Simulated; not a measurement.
# Ca2Al2O11N, LDA: a self-consistent calculation at fixed positions

Program: an electronic-structure code (development build), plane waves with its own PAW datasets. The cell is a crystal's, with a point defect. It was generated, and needn't be a real material.

## Input

Lengths are in Å, energies in eV and positions fractional. Keys for the starting density, mixing and convergence are left out.

```yaml
crystal:
  lattice:
    - [4.693804, 0.00089, 0.000161]
    - [-2.219349, 6.077034, 0.002862]
    - [-0.561804, -1.563584, 6.424823]
  atoms:
    - { symbol: Ca, position: [0.325637, 0.367357, 0.223475] }
    - { symbol: Ca, position: [0.625095, 0.586042, 0.735584] }
    - { symbol: Al, position: [0.955686, 0.809294, 0.288384] }
    - { symbol: Al, position: [0.015401, 0.159034, 0.67619] }
    - { symbol: O, position: [0.220084, 0.644447, 0.283598] }
    - { symbol: O, position: [0.77526, 0.285052, 0.717619] }
    - { symbol: O, position: [0.161394, 0.012569, 0.223076] }
    - { symbol: O, position: [0.829839, 0.986524, 0.813492] }
    - { symbol: O, position: [0.687156, 0.652109, 0.09522] }
    - { symbol: O, position: [0.216838, 0.311095, 0.87697] }
    - { symbol: O, position: [0.23207, 0.375207, 0.53879] }
    - { symbol: O, position: [0.76512, 0.630491, 0.444217] }
    - { symbol: O, position: [0.781299, 0.213043, 0.153128] }
    - { symbol: O, position: [0.170951, 0.712388, 0.831358] }
    - { symbol: O, position: [0.207437, 0.987649, 0.593638] }
    - { symbol: "N", position: [0.798343, 0.037391, 0.398596] }
kpoints:
  mp_grid: { grid: [4, 3, 3], shift: [0.0, 0.0, 0.5] }
magnetization:
  spin_polarized: false
scf:
  occupations: { method: fermi_dirac }
  lower_state_search: "off"
hamiltonian:
  pseudopotentials: { kind: paw }
  xc: lda
total_charge: 1
basis:
  ecutwfc: 420
```

## Result

- Free energy: -11027.9601 eV per cell, -689.2475 eV per atom (its zero depends on the PAW datasets)
- Energy extrapolated to zero smearing: -11027.6185 eV per cell
- Valence electrons: 96
- k-points at the start of the run: 19
- Spin: not polarised

Electrons near each atom are the smooth valence density's integral over a sphere (radii in Å: Ca 1.40, Al 1.40, O 0.95, N 1.02). The spheres may overlap, only waves up to 11 Å⁻¹ are summed, and the values aren't ionic charges.

| Atom | Electrons |
|---|---|
| Ca 1 | 9.06 |
| Ca 2 | 8.89 |
| Al 3 | 6.23 |
| Al 4 | 7.61 |
| O 5 | 5.36 |
| O 6 | 5.43 |
| O 7 | 5.57 |
| O 8 | 5.39 |
| O 9 | 5.52 |
| O 10 | 5.56 |
| O 11 | 5.48 |
| O 12 | 5.47 |
| O 13 | 5.11 |
| O 14 | 5.10 |
| O 15 | 5.39 |
| N 16 | 4.30 |

Long-wave Fourier components of the smooth valence density, as its integral over the cell times exp(-iG·r), in electrons:

| h k l | d, Å | Re | Im |
|---|---|---|---|
| 0 0 1 | 6.426 | -4.27 | 0.44 |
| 0 1 0 | 5.906 | -7.75 | -3.76 |
| 0 1 -1 | 4.972 | -1.39 | -0.30 |
| 1 0 0 | 4.350 | 7.17 | -1.97 |
| 1 -1 0 | 4.347 | 19.6 | 3.93 |
| 0 1 1 | 3.913 | -1.03 | -0.94 |
| 1 0 -1 | 3.911 | 4.82 | 0.94 |
| 1 -1 1 | 3.618 | -1.71 | 1.86 |
| 1 -1 -1 | 3.583 | -0.92 | 4.35 |
| 1 0 1 | 3.357 | -7.90 | 2.57 |
| 0 0 2 | 3.213 | -20.1 | -1.83 |
| 0 1 -2 | 3.152 | 8.81 | 1.67 |
| 1 1 0 | 3.014 | 7.21 | 0.28 |
| 1 1 -1 | 3.012 | -4.39 | -0.06 |

This state isn't known to be the ground state.
